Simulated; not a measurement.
# Pb2NiTeO6, r2SCAN: a self-consistent calculation at fixed positions

Program: an electronic-structure code (development build), plane waves with its own PAW datasets. The cell is a known structure type with other elements put in, at an estimated volume. It was generated, and needn't be a real material.

## Input

Lengths are in Å, energies in eV and positions fractional. Keys for the starting density, mixing and convergence are left out.

```yaml
crystal:
  lattice:
    - [-2.8568093, 2.8568093, 4.03892451]
    - [2.8568093, -2.8568093, 4.03892451]
    - [2.8568093, 2.8568093, -4.03892451]
  atoms:
    - { symbol: Pb, position: [0.25, 0.75, 0.5] }
    - { symbol: Pb, position: [0.75, 0.25, 0.5] }
    - { symbol: Ni, position: [0.0, 0.0, 0.0] }
    - { symbol: Te, position: [0.5, 0.5, 0.0] }
    - { symbol: O, position: [0.26145, 0.26145, 0.5229] }
    - { symbol: O, position: [0.26145, 0.73855, 0.0] }
    - { symbol: O, position: [0.73855, 0.73855, 0.4771] }
    - { symbol: O, position: [0.73855, 0.26145, 0.0] }
    - { symbol: O, position: [0.2596, 0.2596, 0.0] }
    - { symbol: O, position: [0.7404, 0.7404, 0.0] }
kpoints:
  mp_grid: { grid: [4, 4, 5], shift: [0.5, 0.5, 0.0] }
magnetization:
  spin_polarized: false
scf:
  occupations: { method: fermi_dirac, width: 0.1269 }
  lower_state_search: "off"
hamiltonian:
  pseudopotentials: { kind: paw }
  xc: r2scan
basis:
  ecutwfc: 500
```

## Result

- Free energy: -40088.1572 eV per cell, -4008.8157 eV per atom (its zero depends on the PAW datasets)
- Energy extrapolated to zero smearing: -40088.0709 eV per cell
- Valence electrons: 98
- k-points at the start of the run: 26
- Spin: not polarised

Electrons near each atom are the smooth valence density's integral over a sphere (radii in Å: Pb 1.40, Ni 1.38, Te 1.40, O 0.95). The spheres may overlap, only waves up to 11 Å⁻¹ are summed, and the values aren't ionic charges.

| Atom | Electrons |
|---|---|
| Pb 1 | 11.73 |
| Pb 2 | 11.73 |
| Ni 3 | 17.38 |
| Te 4 | 15.28 |
| O 5 | 5.73 |
| O 6 | 5.73 |
| O 7 | 5.73 |
| O 8 | 5.73 |
| O 9 | 5.73 |
| O 10 | 5.73 |

Long-wave Fourier components of the smooth valence density, as the integral over the cell of the density times exp(-iG·r), in electrons:

| h k l | d, Å | Re | Im |
|---|---|---|---|
| 0 1 0 | 4.665 | 1.35 | 0.00 |
| 0 1 -1 | 4.665 | 1.35 | 0.00 |
| 1 0 0 | 4.665 | 1.35 | 0.00 |
| 1 0 -1 | 4.665 | 1.35 | 0.00 |
| 0 0 1 | 4.040 | 17.8 | 0.00 |
| 1 -1 0 | 4.040 | 17.8 | 0.00 |
| 1 1 -1 | 4.039 | 17.8 | 0.00 |
| 1 -1 1 | 2.857 | 27.4 | 0.00 |
| 1 -1 -1 | 2.857 | 27.4 | 0.00 |
| 0 2 -1 | 2.856 | 27.4 | 0.00 |
| 1 1 0 | 2.856 | 27.4 | 0.00 |
| 1 1 -2 | 2.856 | 27.4 | 0.00 |
| 2 0 -1 | 2.856 | 27.4 | 0.00 |
| 0 1 1 | 2.436 | 5.16 | 0.00 |

This state isn't known to be the ground state. Spin polarisation was switched off, and a magnetic state may lie much lower.
